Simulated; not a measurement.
# EuNiAl4Si2, r2SCAN: a self-consistent calculation at fixed positions

Program: an electronic-structure code (development build), plane waves with its own PAW datasets. The cell is a known structure type with other elements put in, then strained and with its atoms displaced. It was generated, and needn't be a real material.

## Input

Lengths are in Å, energies in eV and positions fractional. Keys for the starting density, mixing and convergence are left out.

```yaml
crystal:
  lattice:
    - [4.176742, 0.055104, -0.009887]
    - [0.055104, 4.0849, -0.024237]
    - [-0.019625, -0.048109, 8.027593]
  atoms:
    - { symbol: Eu, position: [0.005083, 0.00343, 0.501551] }
    - { symbol: Ni, position: [0.015549, 0.990553, 0.990154] }
    - { symbol: Al, position: [0.995487, 0.498002, 0.171359] }
    - { symbol: Al, position: [0.491516, 0.010186, 0.166784] }
    - { symbol: Al, position: [0.991271, 0.499113, 0.827114] }
    - { symbol: Al, position: [0.488507, 0.985997, 0.827151] }
    - { symbol: Si, position: [0.49308, 0.484941, 0.360982] }
    - { symbol: Si, position: [0.497526, 0.49667, 0.639345] }
kpoints:
  mp_grid: { grid: [4, 5, 3], shift: [0.5, 0.0, 0.5] }
magnetization:
  spin_polarized: false
scf:
  occupations: { method: gaussian, width: 0.2241 }
  lower_state_search: standard
hamiltonian:
  pseudopotentials: { kind: paw }
  xc: r2scan
basis:
  ecutwfc: 500
```

## Result

- Free energy: -18061.5457 eV per cell, -2257.6932 eV per atom (its zero depends on the PAW datasets)
- Energy extrapolated to zero smearing: -18061.4723 eV per cell
- Valence electrons: 55
- k-points at the start of the run: 30
- Spin: not polarised

Electrons near each atom are the smooth valence density's integral over a sphere (radii in Å: Eu 1.40, Ni 1.38, Al 1.40, Si 1.40). The spheres may overlap, only waves up to 11 Å⁻¹ are summed, and the values aren't ionic charges.

| Atom | Electrons |
|---|---|
| Eu 1 | 14.81 |
| Ni 2 | 18.05 |
| Al 3 | 2.20 |
| Al 4 | 2.22 |
| Al 5 | 2.27 |
| Al 6 | 2.28 |
| Si 7 | 3.68 |
| Si 8 | 3.70 |

Long-wave Fourier components of the smooth valence density, as its integral over the cell times exp(-iG·r), in electrons:

| h k l | d, Å | Re | Im |
|---|---|---|---|
| 0 0 1 | 8.027 | 2.12 | 1.29 |
| 1 0 0 | 4.176 | 23.5 | -2.12 |
| 0 1 0 | 4.084 | 23.4 | 0.42 |
| 0 0 2 | 4.014 | 23.9 | 1.61 |
| 1 0 -1 | 3.711 | 5.75 | -2.08 |
| 1 0 1 | 3.697 | 5.84 | -0.04 |
| 0 1 -1 | 3.657 | 6.17 | 0.23 |
| 0 1 1 | 3.622 | 5.54 | 2.30 |
| 1 1 0 | 2.959 | 23.3 | -0.98 |
| 1 0 -2 | 2.900 | 22.7 | -3.09 |
| 1 0 2 | 2.887 | 23.0 | -0.11 |
| 1 -1 0 | 2.881 | 22.7 | -2.34 |
| 0 1 -2 | 2.880 | 23.0 | -0.85 |
| 0 1 2 | 2.846 | 22.6 | 2.06 |

This state isn't known to be the ground state.
